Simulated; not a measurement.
# Te2I2Bi2, r2SCAN: a self-consistent calculation at fixed positions

Program: an electronic-structure code (development build), plane waves with its own PAW datasets. The cell is strained, with displaced atoms. It was generated, and needn't be a real material.

## Input

Lengths are in Å, energies in eV and positions fractional. Keys for the starting density, mixing and convergence are left out.

```yaml
crystal:
  lattice:
    - [6.698774, 3.780955, 0.036332]
    - [-2.217917, 3.754961, 0.046682]
    - [4.450207, 0.093073, 6.761091]
  atoms:
    - { symbol: Te, position: [0.127502, 0.203605, 0.423453] }
    - { symbol: Te, position: [0.635646, 0.728683, 0.411956] }
    - { symbol: I, position: [0.314327, 0.364769, 0.721259] }
    - { symbol: I, position: [0.799133, 0.855768, 0.728307] }
    - { symbol: Bi, position: [0.993911, 0.99199, 0.995842] }
    - { symbol: Bi, position: [0.495769, 0.507196, 0.005374] }
kpoints:
  mp_grid: { grid: [3, 4, 3], shift: [0.0, 0.0, 0.0] }
magnetization:
  spin_polarized: false
scf:
  occupations: { method: fermi_dirac }
  lower_state_search: "off"
hamiltonian:
  pseudopotentials: { kind: paw }
  xc: r2scan
basis:
  ecutwfc: 500
```

## Result

- Free energy: -53865.3631 eV per cell, -8977.5605 eV per atom (its zero depends on the PAW datasets)
- Energy extrapolated to zero smearing: -53865.3285 eV per cell
- Valence electrons: 96
- k-points at the start of the run: 19
- Spin: not polarised

Electrons near each atom are the smooth valence density's integral over a sphere (radii in Å: Te 1.40, I 1.40, Bi 1.40). The spheres may overlap, only waves up to 11 Å⁻¹ are summed, and the values aren't ionic charges.

| Atom | Electrons |
|---|---|
| Te 1 | 13.95 |
| Te 2 | 13.95 |
| I 3 | 14.99 |
| I 4 | 15.00 |
| Bi 5 | 12.60 |
| Bi 6 | 12.61 |

Long-wave Fourier components of the smooth valence density, as the integral over the cell of the density times exp(-iG·r), in electrons:

| h k l | d, Å | Re | Im |
|---|---|---|---|
| 0 0 1 | 6.765 | -3.80 | 15.4 |
| 1 0 1 | 6.715 | -0.09 | 0.45 |
| 1 0 0 | 6.657 | -0.81 | 1.12 |
| 0 1 0 | 4.176 | 1.25 | 1.83 |
| 0 1 -1 | 4.123 | -1.63 | 2.01 |
| 1 0 2 | 3.907 | 0.28 | 0.25 |
| 1 0 -1 | 3.874 | -0.54 | 0.70 |
| 2 0 1 | 3.845 | -2.62 | 1.20 |
| 1 -1 1 | 3.825 | -3.11 | 2.26 |
| 1 1 0 | 3.761 | -5.35 | 3.17 |
| 0 0 2 | 3.382 | 7.06 | 10.9 |
| 2 0 2 | 3.357 | 54.4 | -19.4 |
| 1 -1 0 | 3.350 | 55.7 | 18.2 |
| 2 0 0 | 3.329 | -0.88 | -4.99 |

This state isn't known to be the ground state.
